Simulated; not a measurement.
# Rh6Lu2B2, PBE: a self-consistent calculation at fixed positions

Program: an electronic-structure code (development build), plane waves with its own PAW datasets. The cell is strained, with displaced atoms. It was generated, and needn't be a real material.

## Input

Lengths are in Å, energies in eV and positions fractional. Keys for the starting density, mixing and convergence are left out.

```yaml
crystal:
  lattice:
    - [4.112718, -0.155374, -4.116433]
    - [-0.139364, 4.038959, 0.01601]
    - [4.245472, -0.123353, 4.249187]
  atoms:
    - { symbol: Rh, position: [0.251514, 0.506998, 0.754656] }
    - { symbol: Rh, position: [0.745669, 0.50005, 0.241603] }
    - { symbol: Rh, position: [0.004804, 0.012625, 0.500152] }
    - { symbol: Rh, position: [0.488914, 0.010862, 0.986664] }
    - { symbol: Rh, position: [0.251905, 0.486309, 0.252823] }
    - { symbol: Rh, position: [0.73454, 0.479689, 0.755303] }
    - { symbol: Lu, position: [0.990105, 0.005539, 0.004489] }
    - { symbol: Lu, position: [0.510356, 0.992431, 0.51418] }
    - { symbol: B, position: [0.000698, 0.482027, 0.497092] }
    - { symbol: B, position: [0.502119, 0.504055, 0.005762] }
kpoints:
  mp_grid: { grid: [3, 5, 3], shift: [0.0, 0.0, 0.5] }
magnetization:
  spin_polarized: false
scf:
  occupations: { method: fermi_dirac }
  lower_state_search: "off"
hamiltonian:
  pseudopotentials: { kind: paw }
  xc: pbe
basis:
  ecutwfc: 420
```

## Result

- Free energy: -68201.2071 eV per cell, -6820.1207 eV per atom (its zero depends on the PAW datasets)
- Energy extrapolated to zero smearing: -68201.1135 eV per cell
- Valence electrons: 158
- k-points at the start of the run: 23
- Spin: not polarised

Electrons near each atom are the smooth valence density's integral over a sphere (radii in Å: Rh 1.40, Lu 1.40, B 1.15). The spheres may overlap, only waves up to 11 Å⁻¹ are summed, and the values aren't ionic charges.

| Atom | Electrons |
|---|---|
| Rh 1 | 16.51 |
| Rh 2 | 16.55 |
| Rh 3 | 16.62 |
| Rh 4 | 16.65 |
| Rh 5 | 16.52 |
| Rh 6 | 16.57 |
| Lu 7 | 23.03 |
| Lu 8 | 23.06 |
| B 9 | 3.53 |
| B 10 | 3.71 |

Long-wave Fourier components of the smooth valence density, as its integral over the cell times exp(-iG·r), in electrons:

| h k l | d, Å | Re | Im |
|---|---|---|---|
| 0 0 1 | 6.003 | 1.49 | 2.51 |
| 1 0 0 | 5.812 | -2.15 | 1.27 |
| 1 0 -1 | 4.181 | 9.62 | 4.78 |
| 1 0 1 | 4.170 | 9.70 | -3.87 |
| 0 1 0 | 4.032 | 9.93 | -4.08 |
| 0 1 -1 | 3.414 | -1.09 | -3.44 |
| 1 -1 0 | 3.400 | 0.86 | 2.98 |
| 0 1 1 | 3.284 | -1.16 | 1.09 |
| 1 1 0 | 3.232 | 2.57 | -0.46 |
| 1 -1 1 | 3.002 | 15.5 | -8.21 |
| 0 0 2 | 3.001 | 15.3 | -1.73 |
| 1 -1 -1 | 2.916 | 15.3 | 1.68 |
| 2 0 0 | 2.906 | 15.2 | -1.50 |
| 1 1 -1 | 2.889 | 15.8 | 0.12 |

This state isn't known to be the ground state.
